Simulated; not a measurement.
# Na2Cl8Mn3, PBE: a self-consistent calculation at fixed positions

Program: an electronic-structure code (development build), plane waves with its own PAW datasets. The cell is strained, with displaced atoms. It was generated, and needn't be a real material.

## Input

Lengths are in Å, energies in eV and positions fractional. Keys for the starting density, mixing and convergence are left out.

```yaml
crystal:
  lattice:
    - [7.492687, 0.083622, 0.05988]
    - [-3.673925, 6.193797, -0.171957]
    - [-3.66976, 1.893104, 6.619828]
  atoms:
    - { symbol: Na, position: [0.132594, 0.825348, 0.478164] }
    - { symbol: Na, position: [0.82554, 0.141831, 0.520469] }
    - { symbol: Cl, position: [0.897432, 0.089256, 0.220927] }
    - { symbol: Cl, position: [0.902179, 0.582163, 0.218351] }
    - { symbol: Cl, position: [0.401744, 0.079834, 0.229207] }
    - { symbol: Cl, position: [0.084532, 0.899603, 0.772369] }
    - { symbol: Cl, position: [0.561519, 0.935749, 0.750719] }
    - { symbol: Cl, position: [0.106905, 0.439043, 0.766147] }
    - { symbol: Mn, position: [0.489154, 0.977001, 0.009205] }
    - { symbol: Mn, position: [0.001675, 0.511572, 0.000726] }
    - { symbol: Mn, position: [0.486656, 0.515965, 0.996037] }
    - { symbol: Cl, position: [0.410909, 0.596104, 0.21937] }
    - { symbol: Cl, position: [0.574094, 0.400092, 0.795798] }
  symmetry: { detect: false, time_reversal: true }
kpoints:
  mp_grid: { grid: [3, 3, 3], shift: [0.5, 0.0, 0.0] }
magnetization:
  spin_polarized: true
scf:
  occupations: { method: fermi_dirac }
  lower_state_search: "off"
hamiltonian:
  pseudopotentials: { kind: paw }
  xc: pbe
basis:
  ecutwfc: 420
```

## Result

- Free energy: -23321.9149 eV per cell, -1793.9935 eV per atom (its zero depends on the PAW datasets)
- Energy extrapolated to zero smearing: -23321.9148 eV per cell
- Valence electrons: 119
- k-points at the start of the run: 14
- Spin: collinear
- Total spin moment of the cell: about 5.0 μB

Electrons near each atom are the smooth valence density's integral over a sphere (radii in Å: Na 1.40, Cl 1.28, Mn 1.40). The spheres may overlap, only waves up to 11 Å⁻¹ are summed, and the values aren't ionic charges. The spin moments are the program's own, from other spheres that don't overlap.

| Atom | Electrons | Spin moment, μB |
|---|---|---|
| Na 1 | 8.29 | 0.00 |
| Na 2 | 8.23 | 0.00 |
| Cl 3 | 6.23 | -0.01 |
| Cl 4 | 6.26 | 0.07 |
| Cl 5 | 6.22 | -0.01 |
| Cl 6 | 6.25 | 0.01 |
| Cl 7 | 6.24 | -0.01 |
| Cl 8 | 6.26 | 0.07 |
| Mn 9 | 13.87 | -4.29 |
| Mn 10 | 13.80 | 4.33 |
| Mn 11 | 13.85 | 4.28 |
| Cl 12 | 6.27 | 0.03 |
| Cl 13 | 6.22 | 0.04 |

Long-wave Fourier components of the smooth valence density, as its integral over the cell times exp(-iG·r), in electrons:

| h k l | d, Å | Re | Im |
|---|---|---|---|
| 0 0 1 | 6.691 | 32.0 | -0.51 |
| 1 0 0 | 6.157 | -5.42 | -2.38 |
| 0 1 0 | 6.026 | -4.30 | 5.50 |
| 1 -1 -1 | 5.995 | -5.86 | 1.69 |
| 1 0 -1 | 5.470 | -22.3 | -2.53 |
| 1 -1 0 | 5.460 | -21.7 | 1.30 |
| 0 1 1 | 5.191 | -21.0 | 1.74 |
| 0 1 -1 | 3.996 | -22.5 | 3.51 |
| 1 0 1 | 3.953 | -19.6 | -3.18 |
| 1 -1 -2 | 3.870 | -20.9 | -0.87 |
| 2 -1 -1 | 3.745 | 3.22 | -2.28 |
| 1 1 0 | 3.669 | 2.98 | 3.29 |
| 1 -2 -1 | 3.597 | 3.10 | 1.13 |
| 1 -1 1 | 3.452 | -6.14 | 1.27 |

This state isn't known to be the ground state.
